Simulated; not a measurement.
# MnNbF6, r2SCAN: a self-consistent calculation at fixed positions

Program: an electronic-structure code (development build), plane waves with its own PAW datasets. The cell matches entry 1507759 of the Crystallography Open Database, at 1.010 times its volume per atom.

## Input

Lengths are in Å, energies in eV and positions fractional. Keys for the starting density, mixing and convergence are left out.

```yaml
crystal:
  lattice:
    - [5.403257, 0.0, 0.0]
    - [-2.701628, 4.679361, 0.0]
    - [0.0, -3.119571, 4.815942]
  atoms:
    - { symbol: Mn, position: [0.5, 0.0, 0.5] }
    - { symbol: Nb, position: [0.0, 0.0, 0.0] }
    - { symbol: F, position: [0.3427, 0.4819, 0.2427] }
    - { symbol: F, position: [0.7608, 0.1035, 0.2427] }
    - { symbol: F, position: [0.1392, 0.9, 0.2427] }
    - { symbol: F, position: [0.6573, 0.5181, 0.7573] }
    - { symbol: F, position: [0.2392, 0.8965, 0.7573] }
    - { symbol: F, position: [0.8608, 0.1, 0.7573] }
kpoints:
  mp_grid: { grid: [4, 5, 4], shift: [0.5, 0.5, 0.0] }
magnetization:
  spin_polarized: false
scf:
  occupations: { method: fermi_dirac }
  lower_state_search: "off"
hamiltonian:
  pseudopotentials: { kind: paw }
  xc: r2scan
basis:
  ecutwfc: 500
```

## Result

- Free energy: -13329.9093 eV per cell, -1666.2387 eV per atom (its zero depends on the PAW datasets)
- Energy extrapolated to zero smearing: -13329.8281 eV per cell
- Valence electrons: 70
- k-points at the start of the run: 40
- Spin: not polarised

Electrons near each atom are the smooth valence density's integral over a sphere (radii in Å: Mn 1.40, Nb 1.40, F 0.96). The spheres may overlap, only waves up to 11 Å⁻¹ are summed, and the values aren't ionic charges.

| Atom | Electrons |
|---|---|
| Mn 1 | 14.21 |
| Nb 2 | 11.73 |
| F 3 | 6.75 |
| F 4 | 6.75 |
| F 5 | 6.75 |
| F 6 | 6.75 |
| F 7 | 6.75 |
| F 8 | 6.75 |

Long-wave Fourier components of the smooth valence density, as the integral over the cell of the density times exp(-iG·r), in electrons:

| h k l | d, Å | Re | Im |
|---|---|---|---|
| 0 0 1 | 4.816 | -1.47 | 0.00 |
| 0 1 -1 | 4.452 | -1.32 | 0.00 |
| 1 0 0 | 4.452 | -1.32 | 0.00 |
| 1 -1 0 | 4.452 | -1.32 | 0.00 |
| 1 -1 1 | 3.927 | 27.4 | 0.00 |
| 0 1 0 | 3.927 | 27.4 | 0.00 |
| 1 0 -1 | 3.927 | 27.4 | 0.00 |
| 1 0 1 | 2.859 | 9.94 | 0.00 |
| 0 1 -2 | 2.859 | 9.94 | 0.00 |
| 1 -1 -1 | 2.859 | 9.94 | 0.00 |
| 2 -1 0 | 2.702 | 2.18 | 0.00 |
| 1 -2 1 | 2.702 | 2.18 | 0.00 |
| 1 1 -1 | 2.702 | 2.18 | 0.00 |
| 0 1 1 | 2.459 | -4.90 | 0.00 |

This state isn't known to be the ground state. Spin polarisation was switched off, and a magnetic state may lie much lower.
